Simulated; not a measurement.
# YNi2Sn2, PBE: a self-consistent calculation at fixed positions

Program: an electronic-structure code (development build), plane waves with its own PAW datasets. The cell is a known structure type with other elements put in, then strained and with its atoms displaced. It was generated, and needn't be a real material.

## Input

Lengths are in Å, energies in eV and positions fractional. Keys for the starting density, mixing and convergence are left out.

```yaml
crystal:
  lattice:
    - [0.114873, 4.27531, 0.066982]
    - [4.261234, 0.114873, -0.050054]
    - [2.245562, 2.118133, -4.991087]
  atoms:
    - { symbol: "Y", position: [0.004172, 0.010891, 0.990297] }
    - { symbol: Ni, position: [0.751626, 0.239396, 0.497223] }
    - { symbol: Ni, position: [0.239214, 0.760363, 0.507892] }
    - { symbol: Sn, position: [0.349458, 0.361174, 0.262167] }
    - { symbol: Sn, position: [0.614104, 0.63535, 0.750586] }
kpoints:
  mp_grid: { grid: [5, 5, 4], shift: [0.0, 0.5, 0.0] }
magnetization:
  spin_polarized: false
scf:
  occupations: { method: fermi_dirac }
  lower_state_search: "off"
hamiltonian:
  pseudopotentials: { kind: paw }
  xc: pbe
basis:
  ecutwfc: 420
```

## Result

- Free energy: -27578.0875 eV per cell, -5515.6175 eV per atom (its zero depends on the PAW datasets)
- Energy extrapolated to zero smearing: -27578.0343 eV per cell
- Valence electrons: 75
- k-points at the start of the run: 51
- Spin: not polarised

Electrons near each atom are the smooth valence density's integral over a sphere (radii in Å: Y 1.40, Ni 1.38, Sn 1.40). The spheres may overlap, only waves up to 11 Å⁻¹ are summed, and the values aren't ionic charges.

| Atom | Electrons |
|---|---|
| Y 1 | 8.84 |
| Ni 2 | 17.90 |
| Ni 3 | 17.90 |
| Sn 4 | 12.75 |
| Sn 5 | 12.74 |

Long-wave Fourier components of the smooth valence density, as its integral over the cell times exp(-iG·r), in electrons:

| h k l | d, Å | Re | Im |
|---|---|---|---|
| 0 0 1 | 4.997 | -25.1 | 1.05 |
| 1 0 0 | 3.972 | -5.35 | -1.69 |
| 0 1 1 | 3.950 | -10.9 | 0.42 |
| 0 1 0 | 3.881 | -4.14 | -0.60 |
| 1 0 1 | 3.881 | -7.50 | -0.82 |
| 1 1 1 | 3.099 | -5.64 | 0.88 |
| 1 -1 0 | 2.935 | -5.94 | 1.12 |
| 1 0 -1 | 2.668 | 13.6 | 1.24 |
| 0 1 2 | 2.655 | 18.1 | -0.57 |
| 1 1 0 | 2.640 | 28.1 | 0.10 |
| 1 1 2 | 2.627 | 30.4 | 0.08 |
| 0 1 -1 | 2.592 | 14.5 | -0.01 |
| 1 0 2 | 2.586 | 13.8 | 0.77 |
| 1 -1 -1 | 2.575 | 29.0 | 1.00 |

This state isn't known to be the ground state.
